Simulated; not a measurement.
# SnLi2Pd, PBE with spin-orbit coupling: a self-consistent calculation at fixed positions

Program: an electronic-structure code (development build), plane waves with its own PAW datasets. The cell is a known structure type with other elements put in, at an estimated volume. It was generated, and needn't be a real material.

## Input

Lengths are in Å, energies in eV and positions fractional. Keys for the starting density, mixing and convergence are left out.

```yaml
crystal:
  lattice:
    - [0.0, 3.21606189, 3.21606189]
    - [3.21606189, 0.0, 3.21606189]
    - [3.21606189, 3.21606189, 0.0]
  atoms:
    - { symbol: Sn, position: [0.0, 0.0, 0.0] }
    - { symbol: Li, position: [0.25, 0.25, 0.25] }
    - { symbol: Pd, position: [0.75, 0.75, 0.75], spin: 1, spin_axis: [0.70711, 0.70711, 0.0] }
    - { symbol: Li, position: [0.5, 0.5, 0.5] }
kpoints:
  mp_grid: { grid: [5, 5, 5], shift: [0.0, 0.0, 0.0] }
magnetization:
  noncollinear: true
  spin_orbit: true
scf:
  occupations: { method: fermi_dirac }
hamiltonian:
  pseudopotentials: { kind: paw_fr }
  xc: pbe
basis:
  ecutwfc: 420
```

## Result

- Free energy: -13412.9617 eV per cell, -3353.2404 eV per atom (its zero depends on the PAW datasets)
- Energy extrapolated to zero smearing: -13412.9320 eV per cell
- Valence electrons: 38
- k-points at the start of the run: 45
- Spin: spinor wavefunctions, with every site's spin moment under 0.01 μB

Electrons near each atom are the smooth valence density's integral over a sphere (radii in Å: Sn 1.40, Li 1.40, Pd 1.40). The spheres may overlap, only waves up to 11 Å⁻¹ are summed, and the values aren't ionic charges.

| Atom | Electrons |
|---|---|
| Sn 1 | 12.31 |
| Li 2 | 2.78 |
| Pd 3 | 17.29 |
| Li 4 | 2.75 |

Long-wave Fourier components of the smooth valence density, as the integral over the cell of the density times exp(-iG·r), in electrons:

| h k l | d, Å | Re | Im |
|---|---|---|---|
| 1 1 1 | 3.714 | 7.48 | -11.4 |
| 0 0 1 | 3.714 | 7.48 | 11.4 |
| 0 1 0 | 3.714 | 7.48 | 11.4 |
| 1 0 0 | 3.714 | 7.48 | 11.4 |
| 0 1 1 | 3.216 | -3.65 | 0.00 |
| 1 0 1 | 3.216 | -3.65 | 0.00 |
| 1 1 0 | 3.216 | -3.65 | 0.00 |
| 1 1 2 | 2.274 | 18.1 | 0.00 |
| 1 -1 0 | 2.274 | 18.1 | 0.00 |
| 0 1 -1 | 2.274 | 18.1 | 0.00 |
| 1 0 -1 | 2.274 | 18.1 | 0.00 |
| 1 2 1 | 2.274 | 18.1 | 0.00 |
| 2 1 1 | 2.274 | 18.1 | 0.00 |
| 0 1 2 | 1.939 | 3.52 | -5.56 |

This state isn't known to be the ground state.
